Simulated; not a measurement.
# K2Zn2Sb2, PBE: a self-consistent calculation at fixed positions

Program: an electronic-structure code (development build), plane waves with its own PAW datasets. The cell is strained, with displaced atoms. It was generated, and needn't be a real material.

## Input

Lengths are in Å, energies in eV and positions fractional. Keys for the starting density, mixing and convergence are left out.

```yaml
crystal:
  lattice:
    - [4.810338, -0.101233, -0.152294]
    - [-2.492839, 3.907644, 0.024914]
    - [-0.352221, -0.136822, 10.397942]
  atoms:
    - { symbol: K, position: [0.986297, 0.995991, 0.002048] }
    - { symbol: K, position: [0.012724, 0.019842, 0.518365] }
    - { symbol: Zn, position: [0.341047, 0.706487, 0.739883] }
    - { symbol: Zn, position: [0.643412, 0.345044, 0.265455] }
    - { symbol: Sb, position: [0.373445, 0.673209, 0.250366] }
    - { symbol: Sb, position: [0.682164, 0.344525, 0.745038] }
kpoints:
  mp_grid: { grid: [5, 5, 2], shift: [0.0, 0.5, 0.0] }
magnetization:
  spin_polarized: false
scf:
  occupations: { method: fermi_dirac }
  lower_state_search: "off"
hamiltonian:
  pseudopotentials: { kind: paw }
  xc: pbe
basis:
  ecutwfc: 420
```

## Result

- Free energy: -22684.5670 eV per cell, -3780.7612 eV per atom (its zero depends on the PAW datasets)
- Energy extrapolated to zero smearing: -22684.5659 eV per cell
- Valence electrons: 72
- k-points at the start of the run: 26
- Spin: not polarised

Electrons near each atom are the smooth valence density's integral over a sphere (radii in Å: K 1.40, Zn 1.40, Sb 1.40). The spheres may overlap, only waves up to 11 Å⁻¹ are summed, and the values aren't ionic charges.

| Atom | Electrons |
|---|---|
| K 1 | 7.82 |
| K 2 | 7.84 |
| Zn 3 | 11.22 |
| Zn 4 | 11.19 |
| Sb 5 | 13.19 |
| Sb 6 | 13.21 |

Long-wave Fourier components of the smooth valence density, as the integral over the cell of the density times exp(-iG·r), in electrons:

| h k l | d, Å | Re | Im |
|---|---|---|---|
| 0 0 1 | 10.379 | -2.29 | 0.86 |
| 0 0 2 | 5.189 | -31.3 | -1.83 |
| 1 -1 0 | 4.159 | -6.02 | -0.19 |
| 1 0 0 | 3.994 | -11.0 | 1.68 |
| 1 -1 -1 | 3.917 | -2.48 | 5.97 |
| 0 1 0 | 3.853 | -6.71 | 1.27 |
| 1 0 -1 | 3.818 | 3.07 | -3.89 |
| 1 -1 1 | 3.805 | 4.05 | -4.31 |
| 0 1 -1 | 3.646 | -0.39 | -1.01 |
| 1 0 1 | 3.643 | -0.67 | 4.75 |
| 0 1 1 | 3.579 | 2.13 | 3.57 |
| 0 0 3 | 3.459 | 5.63 | 1.52 |
| 1 -1 -2 | 3.314 | 25.2 | 2.17 |
| 1 0 -2 | 3.278 | 33.2 | 0.34 |

This state isn't known to be the ground state.
